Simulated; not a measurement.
# RbF6Nb, PBE: a self-consistent calculation at fixed positions

Program: an electronic-structure code (development build), plane waves with its own PAW datasets. The cell is a known structure type with other elements put in, at an estimated volume. It was generated, and needn't be a real material.

## Input

Lengths are in Å, energies in eV and positions fractional. Keys for the starting density, mixing and convergence are left out.

```yaml
crystal:
  lattice:
    - [3.84829, 2.221813, 2.662071]
    - [-3.84829, 2.221813, 2.662071]
    - [0.0, -4.443625, 2.662071]
  atoms:
    - { symbol: Rb, position: [0.0, 0.0, 0.0] }
    - { symbol: F, position: [0.208, 0.5809, 0.3068] }
    - { symbol: F, position: [0.3068, 0.208, 0.5809] }
    - { symbol: F, position: [0.5809, 0.3068, 0.208] }
    - { symbol: F, position: [0.792, 0.4191, 0.6932] }
    - { symbol: F, position: [0.6932, 0.792, 0.4191] }
    - { symbol: F, position: [0.4191, 0.6932, 0.792] }
    - { symbol: Nb, position: [0.5, 0.5, 0.5] }
kpoints:
  mp_grid: { grid: [4, 4, 4], shift: [0.5, 0.5, 0.5] }
magnetization:
  spin_polarized: false
scf:
  occupations: { method: fermi_dirac }
  lower_state_search: "off"
hamiltonian:
  pseudopotentials: { kind: paw }
  xc: pbe
basis:
  ecutwfc: 420
```

## Result

- Free energy: -12677.9437 eV per cell, -1584.7430 eV per atom (its zero depends on the PAW datasets)
- Energy extrapolated to zero smearing: -12677.9437 eV per cell
- Valence electrons: 64
- k-points at the start of the run: 12
- Spin: not polarised

Electrons near each atom are the smooth valence density's integral over a sphere (radii in Å: Rb 1.40, F 0.96, Nb 1.40). The spheres may overlap, only waves up to 11 Å⁻¹ are summed, and the values aren't ionic charges.

| Atom | Electrons |
|---|---|
| Rb 1 | 7.43 |
| F 2 | 6.78 |
| F 3 | 6.78 |
| F 4 | 6.78 |
| F 5 | 6.78 |
| F 6 | 6.78 |
| F 7 | 6.78 |
| Nb 8 | 13.27 |

Long-wave Fourier components of the smooth valence density, as its integral over the cell times exp(-iG·r), in electrons:

| h k l | d, Å | Re | Im |
|---|---|---|---|
| 0 0 1 | 5.117 | -15.7 | 0.00 |
| 0 1 0 | 5.117 | -15.7 | 0.00 |
| 1 0 0 | 5.117 | -15.7 | 0.00 |
| 0 1 -1 | 3.848 | 13.1 | 0.00 |
| 1 0 -1 | 3.848 | 13.1 | 0.00 |
| 1 -1 0 | 3.848 | 13.1 | 0.00 |
| 0 1 1 | 3.425 | 12.4 | 0.00 |
| 1 0 1 | 3.425 | 12.4 | 0.00 |
| 1 1 0 | 3.425 | 12.4 | 0.00 |
| 1 1 -1 | 3.076 | -8.07 | 0.00 |
| 1 -1 1 | 3.076 | -8.07 | 0.00 |
| 1 -1 -1 | 3.076 | -8.07 | 0.00 |
| 1 1 1 | 2.662 | 23.0 | 0.00 |
| 0 0 2 | 2.559 | -2.06 | 0.00 |

This state isn't known to be the ground state.
